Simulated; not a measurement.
# Cr6Os2, a composed functional: a self-consistent calculation at fixed positions

Program: an electronic-structure code (development build), plane waves with its own PAW datasets. The cell is strained, with displaced atoms. It was generated, and needn't be a real material.

## Input

Lengths are in Å, energies in eV and positions fractional. Keys for the starting density, mixing and convergence are left out.

```yaml
crystal:
  lattice:
    - [4.560108, 0.049445, -0.017043]
    - [0.049445, 4.625831, 0.043664]
    - [-0.017043, 0.043664, 4.576671]
  atoms:
    - { symbol: Cr, position: [0.259719, 0.979007, 0.502693] }
    - { symbol: Cr, position: [0.491039, 0.776807, 0.993823] }
    - { symbol: Cr, position: [0.750125, 0.996538, 0.497879] }
    - { symbol: Cr, position: [0.517845, 0.236929, 0.99686] }
    - { symbol: Cr, position: [0.011393, 0.499119, 0.743876] }
    - { symbol: Cr, position: [0.010143, 0.500543, 0.26401] }
    - { symbol: Os, position: [0.009807, 0.990266, 0.007046] }
    - { symbol: Os, position: [0.524719, 0.509073, 0.488656] }
kpoints:
  mp_grid: { grid: [4, 4, 4], shift: [0.0, 0.5, 0.0] }
magnetization:
  spin_polarized: false
scf:
  occupations: { method: fermi_dirac }
  lower_state_search: "off"
hamiltonian:
  pseudopotentials: { kind: paw }
  xc: { exchange: r2scan, correlation: pbesol }
basis:
  ecutwfc: 500
```

## Result

- Free energy: -43136.8979 eV per cell, -5392.1122 eV per atom (its zero depends on the PAW datasets)
- Energy extrapolated to zero smearing: -43136.7580 eV per cell
- Valence electrons: 116
- k-points at the start of the run: 32
- Spin: not polarised

Electrons near each atom are the smooth valence density's integral over a sphere (radii in Å: Cr 1.40, Os 1.40). The spheres may overlap, only waves up to 11 Å⁻¹ are summed, and the values aren't ionic charges.

| Atom | Electrons |
|---|---|
| Cr 1 | 14.15 |
| Cr 2 | 14.23 |
| Cr 3 | 14.16 |
| Cr 4 | 14.10 |
| Cr 5 | 14.06 |
| Cr 6 | 14.14 |
| Os 7 | 15.39 |
| Os 8 | 15.37 |

Long-wave Fourier components of the smooth valence density, as its integral over the cell times exp(-iG·r), in electrons:

| h k l | d, Å | Re | Im |
|---|---|---|---|
| 0 1 0 | 4.624 | 2.81 | 3.12 |
| 0 0 1 | 4.576 | -1.48 | -0.67 |
| 1 0 0 | 4.559 | -0.54 | 0.25 |
| 0 1 1 | 3.284 | 3.67 | -1.27 |
| 1 1 0 | 3.282 | -0.62 | -0.70 |
| 1 0 -1 | 3.242 | -1.38 | -1.21 |
| 0 1 -1 | 3.222 | 3.62 | -1.95 |
| 1 0 1 | 3.217 | -0.49 | -1.81 |
| 1 -1 0 | 3.212 | -6.11 | -0.69 |
| 1 1 1 | 2.677 | 0.46 | 0.68 |
| 1 1 -1 | 2.657 | -0.17 | 2.58 |
| 1 -1 -1 | 2.652 | -0.90 | 0.58 |
| 1 -1 1 | 2.606 | -1.18 | -1.53 |
| 0 2 0 | 2.312 | 28.6 | 3.69 |

This state isn't known to be the ground state.
